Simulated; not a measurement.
# In4As4Ca2, a composed functional: a self-consistent calculation at fixed positions

Program: an electronic-structure code (development build), plane waves with its own PAW datasets. The cell is a slab in vacuum. It was generated, and needn't be a real material.

## Input

Lengths are in Å, energies in eV and positions fractional. Keys for the starting density, mixing and convergence are left out.

```yaml
crystal:
  lattice:
    - [4.240057, 0.0, 0.0]
    - [0.335236, 18.163452, 0.0]
    - [0.0, 0.0, 19.70740339]
  atoms:
    - { symbol: In, position: [0.726809, 0.164681, 0.43130999] }
    - { symbol: In, position: [0.775919, 0.673895, 0.56185171] }
    - { symbol: In, position: [0.720048, 0.337561, 0.45083243] }
    - { symbol: In, position: [0.730405, 0.822071, 0.55260812] }
    - { symbol: As, position: [0.700928, 0.602415, 0.44181765] }
    - { symbol: As, position: [0.720406, 0.107213, 0.55853188] }
    - { symbol: As, position: [0.762591, 0.894693, 0.43757626] }
    - { symbol: As, position: [0.718914, 0.403919, 0.56869001] }
    - { symbol: Ca, position: [0.259827, 0.996604, 0.50262393] }
    - { symbol: Ca, position: [0.251643, 0.498762, 0.50589183] }
kpoints:
  mp_grid: { grid: [4, 1, 1], shift: [0.0, 0.0, 0.0] }
magnetization:
  spin_polarized: false
scf:
  occupations: { method: fermi_dirac }
  lower_state_search: "off"
hamiltonian:
  pseudopotentials: { kind: paw }
  xc: { exchange: { pbe: 0.81, slater: 0.19 }, correlation: pbe }
efield:
  axis: 3
  dipole_correction: true
  amplitude: -0.245
basis:
  ecutwfc: 420
```

## Result

- Free energy: -45179.7495 eV per cell, -4517.9750 eV per atom (its zero depends on the PAW datasets)
- Energy extrapolated to zero smearing: -45179.5634 eV per cell
- Valence electrons: 132
- k-points at the start of the run: 3
- Spin: not polarised

Electrons near each atom are the smooth valence density's integral over a sphere (radii in Å: In 1.40, As 1.40, Ca 1.40). The spheres may overlap, only waves up to 11 Å⁻¹ are summed, and the values aren't ionic charges.

| Atom | Electrons |
|---|---|
| In 1 | 11.29 |
| In 2 | 11.36 |
| In 3 | 11.33 |
| In 4 | 11.39 |
| As 5 | 13.73 |
| As 6 | 13.75 |
| As 7 | 13.77 |
| As 8 | 13.84 |
| Ca 9 | 8.34 |
| Ca 10 | 8.38 |

Long-wave Fourier components of the smooth valence density, as the integral over the cell of the density times exp(-iG·r), in electrons:

| h k l | d, Å | Re | Im |
|---|---|---|---|
| 0 0 1 | 19.707 | -122 | 0.99 |
| 0 1 0 | 18.163 | -1.24 | 1.42 |
| 0 1 1 | 13.356 | -0.96 | -4.02 |
| 0 1 -1 | 13.356 | 3.20 | 0.89 |
| 0 0 2 | 9.854 | 95.5 | -1.71 |
| 0 2 0 | 9.082 | 8.14 | -0.14 |
| 0 1 2 | 8.661 | 2.77 | 5.75 |
| 0 1 -2 | 8.661 | -4.36 | -1.91 |
| 0 2 1 | 8.248 | -9.26 | -0.07 |
| 0 2 -1 | 8.248 | -7.89 | -0.13 |
| 0 2 2 | 6.678 | 10.6 | 0.76 |
| 0 2 -2 | 6.678 | 8.83 | 0.67 |
| 0 0 3 | 6.569 | -58.8 | 2.03 |
| 0 1 3 | 6.178 | -3.84 | -5.71 |

This state isn't known to be the ground state.
